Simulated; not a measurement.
# S4GeHgCu2, r2SCAN: a self-consistent calculation at fixed positions

Program: an electronic-structure code (development build), plane waves with its own PAW datasets. The cell is strained, with displaced atoms. It was generated, and needn't be a real material.

## Input

Lengths are in Å, energies in eV and positions fractional. Keys for the starting density, mixing and convergence are left out.

```yaml
crystal:
  lattice:
    - [-0.024097, 5.524817, -0.029749]
    - [5.560976, -0.024097, 0.05227]
    - [2.718228, 2.778937, -5.22559]
  atoms:
    - { symbol: S, position: [0.439665, 0.363691, 0.769873] }
    - { symbol: S, position: [0.61842, 0.092045, 0.251047] }
    - { symbol: S, position: [0.845289, 0.857052, 0.736971] }
    - { symbol: S, position: [0.123187, 0.577819, 0.273406] }
    - { symbol: Ge, position: [0.499833, 0.452899, 0.025669] }
    - { symbol: Hg, position: [0.011888, 0.960986, 0.959608] }
    - { symbol: Cu, position: [0.775717, 0.288571, 0.524353] }
    - { symbol: Cu, position: [0.263086, 0.824876, 0.4864] }
kpoints:
  mp_grid: { grid: [4, 4, 4], shift: [0.5, 0.0, 0.5] }
magnetization:
  spin_polarized: false
scf:
  occupations: { method: fermi_dirac }
  lower_state_search: "off"
hamiltonian:
  pseudopotentials: { kind: paw }
  xc: r2scan
basis:
  ecutwfc: 500
```

## Result

- Free energy: -35017.5789 eV per cell, -4377.1974 eV per atom (its zero depends on the PAW datasets)
- Energy extrapolated to zero smearing: -35017.5782 eV per cell
- Valence electrons: 96
- k-points at the start of the run: 32
- Spin: not polarised

Electrons near each atom are the smooth valence density's integral over a sphere (radii in Å: S 1.32, Ge 1.40, Hg 1.40, Cu 1.40). The spheres may overlap, only waves up to 11 Å⁻¹ are summed, and the values aren't ionic charges.

| Atom | Electrons |
|---|---|
| S 1 | 5.71 |
| S 2 | 5.66 |
| S 3 | 5.57 |
| S 4 | 5.58 |
| Ge 5 | 13.34 |
| Hg 6 | 18.72 |
| Cu 7 | 19.16 |
| Cu 8 | 18.86 |

Long-wave Fourier components of the smooth valence density, as the integral over the cell of the density times exp(-iG·r), in electrons:

| h k l | d, Å | Re | Im |
|---|---|---|---|
| 0 0 1 | 5.236 | -6.55 | 3.43 |
| 0 1 0 | 4.950 | 8.02 | -1.05 |
| 1 0 1 | 4.908 | -3.97 | 4.08 |
| 0 1 1 | 4.873 | 2.43 | 5.21 |
| 1 0 0 | 4.865 | 4.22 | 0.48 |
| 1 -1 0 | 3.936 | -6.70 | -15.0 |
| 1 1 1 | 3.902 | -3.23 | 25.1 |
| 1 -1 1 | 3.178 | 52.9 | 11.3 |
| 1 1 0 | 3.138 | 46.9 | 2.15 |
| 1 1 2 | 3.120 | 45.0 | -17.7 |
| 1 -1 -1 | 3.115 | 47.2 | -11.4 |
| 0 1 -1 | 2.982 | -2.19 | -2.75 |
| 1 0 2 | 2.965 | 12.2 | 5.17 |
| 1 0 -1 | 2.937 | 5.13 | -4.87 |

This state isn't known to be the ground state.
